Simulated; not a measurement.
# Li3Pd3Sb2, PBE: a self-consistent calculation at fixed positions

Program: an electronic-structure code (development build), plane waves with its own PAW datasets. The cell is a known structure type with other elements put in, at an estimated volume. It was generated, and needn't be a real material.

## Input

Lengths are in Å, energies in eV and positions fractional. Keys for the starting density, mixing and convergence are left out.

```yaml
crystal:
  lattice:
    - [5.282342, 0.0, 0.0]
    - [-2.641171, 4.574647, 0.0]
    - [-2.641171, 1.524882, 6.113583]
  atoms:
    - { symbol: Li, position: [0.5, 0.5, 0.5] }
    - { symbol: Pd, position: [0.5, 0.0, 0.0] }
    - { symbol: Pd, position: [0.0, 0.5, 0.0] }
    - { symbol: Pd, position: [0.5, 0.5, 0.0] }
    - { symbol: Sb, position: [0.2423, 0.7577, 0.7269] }
    - { symbol: Sb, position: [0.7577, 0.2423, 0.2731] }
    - { symbol: Li, position: [0.0807, 0.9193, 0.2421] }
    - { symbol: Li, position: [0.9193, 0.0807, 0.7579] }
kpoints:
  mp_grid: { grid: [4, 4, 3], shift: [0.0, 0.0, 0.5] }
magnetization:
  spin_polarized: false
scf:
  occupations: { method: gaussian, width: 0.0632 }
  lower_state_search: "off"
hamiltonian:
  pseudopotentials: { kind: paw }
  xc: pbe
basis:
  ecutwfc: 420
```

## Result

- Free energy: -34499.7745 eV per cell, -4312.4718 eV per atom (its zero depends on the PAW datasets)
- Energy extrapolated to zero smearing: -34499.7732 eV per cell
- Valence electrons: 93
- k-points at the start of the run: 17
- Spin: not polarised

Electrons near each atom are the smooth valence density's integral over a sphere (radii in Å: Li 1.40, Pd 1.40, Sb 1.40). The spheres may overlap, only waves up to 11 Å⁻¹ are summed, and the values aren't ionic charges.

| Atom | Electrons |
|---|---|
| Li 1 | 2.35 |
| Pd 2 | 17.95 |
| Pd 3 | 17.95 |
| Pd 4 | 17.95 |
| Sb 5 | 13.87 |
| Sb 6 | 13.87 |
| Li 7 | 2.59 |
| Li 8 | 2.59 |

Long-wave Fourier components of the smooth valence density, as its integral over the cell times exp(-iG·r), in electrons:

| h k l | d, Å | Re | Im |
|---|---|---|---|
| 0 0 1 | 6.114 | 42.3 | 0.00 |
| 1 0 0 | 4.439 | -11.8 | 0.00 |
| 1 -1 -1 | 4.439 | -11.8 | 0.00 |
| 0 1 0 | 4.439 | -11.8 | 0.00 |
| 0 1 1 | 4.094 | -31.6 | 0.00 |
| 1 0 -1 | 4.094 | -31.6 | 0.00 |
| 1 -1 0 | 4.094 | -31.6 | 0.00 |
| 0 1 -1 | 3.239 | 6.32 | 0.00 |
| 1 0 1 | 3.239 | 6.32 | 0.00 |
| 1 -1 -2 | 3.239 | 6.31 | 0.00 |
| 0 0 2 | 3.057 | 16.4 | 0.00 |
| 0 1 2 | 2.862 | -11.7 | 0.00 |
| 1 0 -2 | 2.862 | -11.7 | 0.00 |
| 1 -1 1 | 2.862 | -11.7 | 0.00 |

This state isn't known to be the ground state.
